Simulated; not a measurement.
# Sr2S6, r2SCAN: a self-consistent calculation at fixed positions

Program: an electronic-structure code (development build), plane waves with its own PAW datasets. The cell is a known structure type with other elements put in, at an estimated volume. It was generated, and needn't be a real material.

## Input

Lengths are in Å, energies in eV and positions fractional. Keys for the starting density, mixing and convergence are left out.

```yaml
crystal:
  lattice:
    - [6.941944, 0.0, 0.0]
    - [0.0, 6.941944, 0.0]
    - [0.0, 0.0, 4.050222]
  atoms:
    - { symbol: Sr, position: [0.0, 0.0, 0.0] }
    - { symbol: Sr, position: [0.5, 0.5, 0.0] }
    - { symbol: S, position: [0.19189, 0.69189, 0.48317] }
    - { symbol: S, position: [0.69189, 0.80811, 0.51683] }
    - { symbol: S, position: [0.80811, 0.30811, 0.48317] }
    - { symbol: S, position: [0.30811, 0.19189, 0.51683] }
    - { symbol: S, position: [0.0, 0.5, 0.17332] }
    - { symbol: S, position: [0.5, 0.0, 0.82668] }
kpoints:
  mp_grid: { grid: [3, 3, 5], shift: [0.0, 0.0, 0.5] }
magnetization:
  spin_polarized: false
scf:
  occupations: { method: gaussian, width: 0.0296 }
  lower_state_search: "off"
hamiltonian:
  pseudopotentials: { kind: paw }
  xc: r2scan
basis:
  ecutwfc: 500
```

## Result

- Free energy: -12553.8948 eV per cell, -1569.2369 eV per atom (its zero depends on the PAW datasets)
- Energy extrapolated to zero smearing: -12553.8948 eV per cell
- Valence electrons: 56
- k-points at the start of the run: 9
- Spin: not polarised

Electrons near each atom are the smooth valence density's integral over a sphere (radii in Å: Sr 1.40, S 1.32). The spheres may overlap, only waves up to 11 Å⁻¹ are summed, and the values aren't ionic charges.

| Atom | Electrons |
|---|---|
| Sr 1 | 7.94 |
| Sr 2 | 7.94 |
| S 3 | 5.24 |
| S 4 | 5.24 |
| S 5 | 5.24 |
| S 6 | 5.24 |
| S 7 | 5.18 |
| S 8 | 5.18 |

Long-wave Fourier components of the smooth valence density, as the integral over the cell of the density times exp(-iG·r), in electrons:

| h k l | d, Å | Re | Im |
|---|---|---|---|
| 1 1 0 | 4.909 | 3.10 | 0.00 |
| 1 -1 0 | 4.909 | 3.10 | 0.00 |
| 0 0 1 | 4.050 | 0.40 | 0.00 |
| 0 1 1 | 3.498 | 0.00 | 5.92 |
| 0 1 -1 | 3.498 | 0.00 | -5.92 |
| 1 0 1 | 3.498 | 0.00 | -5.92 |
| 1 0 -1 | 3.498 | 0.00 | 5.92 |
| 0 2 0 | 3.471 | 7.22 | 0.00 |
| 2 0 0 | 3.471 | 7.22 | 0.00 |
| 1 1 1 | 3.124 | 8.29 | -1.16 |
| 1 1 -1 | 3.124 | 8.29 | 1.16 |
| 1 -1 1 | 3.124 | 8.29 | 1.16 |
| 1 -1 -1 | 3.124 | 8.29 | -1.16 |
| 1 2 0 | 3.104 | -6.77 | 0.00 |

This state isn't known to be the ground state.
